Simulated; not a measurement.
# Ag2Hg2As2S5, a composed functional: a self-consistent calculation at fixed positions

Program: an electronic-structure code (development build), plane waves with its own PAW datasets. The cell is a crystal's, with a point defect. It was generated, and needn't be a real material.

## Input

Lengths are in Å, energies in eV and positions fractional. Keys for the starting density, mixing and convergence are left out.

```yaml
crystal:
  lattice:
    - [-7.882199, -0.006142, -0.006572]
    - [-1.441489, -5.748259, 3.063686]
    - [-1.432524, 5.751281, 3.07357]
  atoms:
    - { symbol: Ag, position: [0.768638, 0.9878, 0.999519] }
    - { symbol: Ag, position: [0.26458, 0.036044, 0.986631] }
    - { symbol: Hg, position: [0.195924, 0.699527, 0.338766] }
    - { symbol: Hg, position: [0.710375, 0.355304, 0.705039] }
    - { symbol: As, position: [0.700101, 0.695765, 0.405414] }
    - { symbol: As, position: [0.218989, 0.348477, 0.661501] }
    - { symbol: S, position: [0.574822, 0.450769, 0.453884] }
    - { symbol: S, position: [0.081156, 0.406431, 0.419518] }
    - { symbol: S, position: [0.023526, 0.185634, 0.748608] }
    - { symbol: S, position: [0.556467, 0.034009, 0.794287] }
    - { symbol: S, position: [0.050344, 0.745785, 0.019314] }
kpoints:
  mp_grid: { grid: [3, 4, 4], shift: [0.5, 0.5, 0.5] }
magnetization:
  spin_polarized: false
scf:
  occupations: { method: fermi_dirac }
  lower_state_search: "off"
hamiltonian:
  pseudopotentials: { kind: paw }
  xc: { exchange: { b88: 0.37, rpw86: 0.63 }, correlation: lda }
basis:
  ecutwfc: 420
```

## Result

- Free energy: -57789.5309 eV per cell, -5253.5937 eV per atom (its zero depends on the PAW datasets)
- Energy extrapolated to zero smearing: -57789.4931 eV per cell
- Valence electrons: 138
- k-points at the start of the run: 24
- Spin: not polarised

Electrons near each atom are the smooth valence density's integral over a sphere (radii in Å: Ag 1.40, Hg 1.40, As 1.40, S 1.32). The spheres may overlap, only waves up to 11 Å⁻¹ are summed, and the values aren't ionic charges.

| Atom | Electrons |
|---|---|
| Ag 1 | 17.99 |
| Ag 2 | 18.03 |
| Hg 3 | 18.48 |
| Hg 4 | 18.56 |
| As 5 | 14.06 |
| As 6 | 14.15 |
| S 7 | 5.41 |
| S 8 | 5.38 |
| S 9 | 5.38 |
| S 10 | 5.47 |
| S 11 | 5.31 |

Long-wave Fourier components of the smooth valence density, as its integral over the cell times exp(-iG·r), in electrons:

| h k l | d, Å | Re | Im |
|---|---|---|---|
| 1 0 0 | 7.141 | 5.55 | -0.71 |
| 0 1 -1 | 5.750 | 7.91 | -5.21 |
| 0 0 1 | 5.420 | -0.91 | 12.0 |
| 0 1 0 | 5.412 | 2.94 | -2.57 |
| 1 1 0 | 5.393 | 1.03 | 3.14 |
| 1 0 1 | 5.392 | -7.81 | -6.17 |
| 1 1 -1 | 4.483 | -10.4 | 9.21 |
| 1 -1 1 | 4.474 | -0.27 | -2.00 |
| 1 0 -1 | 3.703 | 13.0 | 4.08 |
| 1 -1 0 | 3.698 | -1.60 | -3.35 |
| 2 1 0 | 3.680 | -2.56 | 18.9 |
| 2 0 1 | 3.677 | -6.32 | 19.4 |
| 2 0 0 | 3.571 | -57.8 | -31.2 |
| 1 1 1 | 3.388 | 6.68 | 2.90 |

This state isn't known to be the ground state.
